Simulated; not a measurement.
# RuHf, PBE +U: a self-consistent calculation at fixed positions

Program: an electronic-structure code (development build), plane waves with its own PAW datasets. The cell is a known structure type with other elements put in, then strained and with its atoms displaced. It was generated, and needn't be a real material.

## Input

Lengths are in Å, energies in eV and positions fractional. Keys for the starting density, mixing and convergence are left out.

```yaml
crystal:
  lattice:
    - [3.292659, -0.057564, -0.032131]
    - [-0.057564, 3.295291, -0.045801]
    - [-0.032131, -0.045801, 3.280242]
  atoms:
    - { symbol: Ru, position: [0.521254, 0.45963, 0.489713] }
    - { symbol: Hf, position: [0.989852, 0.995712, 0.041089] }
kpoints:
  mp_grid: { grid: [6, 6, 6], shift: [0.0, 0.0, 0.0] }
magnetization:
  spin_polarized: true
scf:
  occupations: { method: gaussian, width: 0.1697 }
hamiltonian:
  pseudopotentials: { kind: paw }
  xc: pbe
  hubbard:
    projectors: all-electron-ortho-atomic
    sites: [{ species: Ru, l: d, u_eff: 1.12 }]
basis:
  ecutwfc: 420
```

## Result

- Free energy: -21600.3527 eV per cell, -10800.1763 eV per atom (its zero depends on the PAW datasets)
- Energy extrapolated to zero smearing: -21600.3470 eV per cell
- Valence electrons: 42
- k-points at the start of the run: 112
- Spin: collinear, with every site's spin moment under 0.01 μB

Electrons near each atom are the smooth valence density's integral over a sphere (radii in Å: Ru 1.40, Hf 1.40). The spheres may overlap, only waves up to 11 Å⁻¹ are summed, and the values aren't ionic charges.

| Atom | Electrons |
|---|---|
| Ru 1 | 15.24 |
| Hf 2 | 24.07 |

Eigenvalues of the Hubbard occupation matrices (spin up; spin down):

- Ru 1 4d: 0.61 0.62 0.82 0.83 0.84; 0.61 0.62 0.82 0.83 0.84

Long-wave Fourier components of the smooth valence density, as its integral over the cell times exp(-iG·r), in electrons:

| h k l | d, Å | Re | Im |
|---|---|---|---|
| 0 1 0 | 3.293 | 8.24 | -2.17 |
| 1 0 0 | 3.291 | 7.96 | 2.59 |
| 0 0 1 | 3.279 | 7.31 | -5.40 |
| 1 -1 0 | 2.370 | 21.3 | -2.27 |
| 0 1 -1 | 2.357 | 21.0 | 5.42 |
| 1 0 -1 | 2.347 | 20.7 | 3.08 |
| 1 0 1 | 2.299 | 20.9 | -3.20 |
| 0 1 1 | 2.291 | 20.3 | -0.98 |
| 1 1 0 | 2.288 | 20.9 | 2.11 |
| 1 -1 1 | 1.926 | 6.26 | -0.86 |
| 1 -1 -1 | 1.915 | 6.28 | 5.65 |
| 1 1 -1 | 1.907 | 5.54 | 3.62 |
| 1 1 1 | 1.847 | 5.99 | -2.73 |
| 0 2 0 | 1.646 | 12.6 | 2.38 |

This state isn't known to be the ground state.
